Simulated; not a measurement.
# Os3Pd, r2SCAN: a self-consistent calculation at fixed positions

Program: an electronic-structure code (development build), plane waves with its own PAW datasets. The cell is a known structure type with other elements put in, at an estimated volume. It was generated, and needn't be a real material.

## Input

Lengths are in Å, energies in eV and positions fractional. Keys for the starting density, mixing and convergence are left out.

```yaml
crystal:
  lattice:
    - [3.94393291, 0.0, 0.0]
    - [0.0, 3.94393291, 0.0]
    - [0.0, 0.0, 3.94393291]
  atoms:
    - { symbol: Os, position: [0.0, 0.5, 0.5] }
    - { symbol: Os, position: [0.5, 0.0, 0.5] }
    - { symbol: Os, position: [0.5, 0.5, 0.0] }
    - { symbol: Pd, position: [0.0, 0.0, 0.0] }
kpoints:
  mp_grid: { grid: [5, 5, 5], shift: [0.5, 0.5, 0.5] }
magnetization:
  spin_polarized: false
scf:
  occupations: { method: cold, width: 0.1091 }
  lower_state_search: "off"
hamiltonian:
  pseudopotentials: { kind: paw }
  xc: r2scan
basis:
  ecutwfc: 500
```

## Result

- Free energy: -41176.7259 eV per cell, -10294.1815 eV per atom (its zero depends on the PAW datasets)
- Energy extrapolated to zero smearing: -41176.7233 eV per cell
- Valence electrons: 66
- k-points at the start of the run: 10
- Spin: not polarised

Electrons near each atom are the smooth valence density's integral over a sphere (radii in Å: Os 1.40, Pd 1.40). The spheres may overlap, only waves up to 11 Å⁻¹ are summed, and the values aren't ionic charges.

| Atom | Electrons |
|---|---|
| Os 1 | 14.80 |
| Os 2 | 14.80 |
| Os 3 | 14.80 |
| Pd 4 | 17.54 |

Long-wave Fourier components of the smooth valence density, as its integral over the cell times exp(-iG·r), in electrons:

| h k l | d, Å | Re | Im |
|---|---|---|---|
| 0 0 1 | 3.944 | 2.46 | 0.00 |
| 0 1 0 | 3.944 | 2.46 | 0.00 |
| 1 0 0 | 3.944 | 2.46 | 0.00 |
| 0 1 1 | 2.789 | 2.58 | 0.00 |
| 0 1 -1 | 2.789 | 2.58 | 0.00 |
| 1 0 1 | 2.789 | 2.58 | 0.00 |
| 1 0 -1 | 2.789 | 2.58 | 0.00 |
| 1 1 0 | 2.789 | 2.58 | 0.00 |
| 1 -1 0 | 2.789 | 2.58 | 0.00 |
| 1 1 1 | 2.277 | 27.7 | 0.00 |
| 1 1 -1 | 2.277 | 27.7 | 0.00 |
| 1 -1 1 | 2.277 | 27.7 | 0.00 |
| 1 -1 -1 | 2.277 | 27.7 | 0.00 |
| 0 0 2 | 1.972 | 22.0 | 0.00 |

This state isn't known to be the ground state.
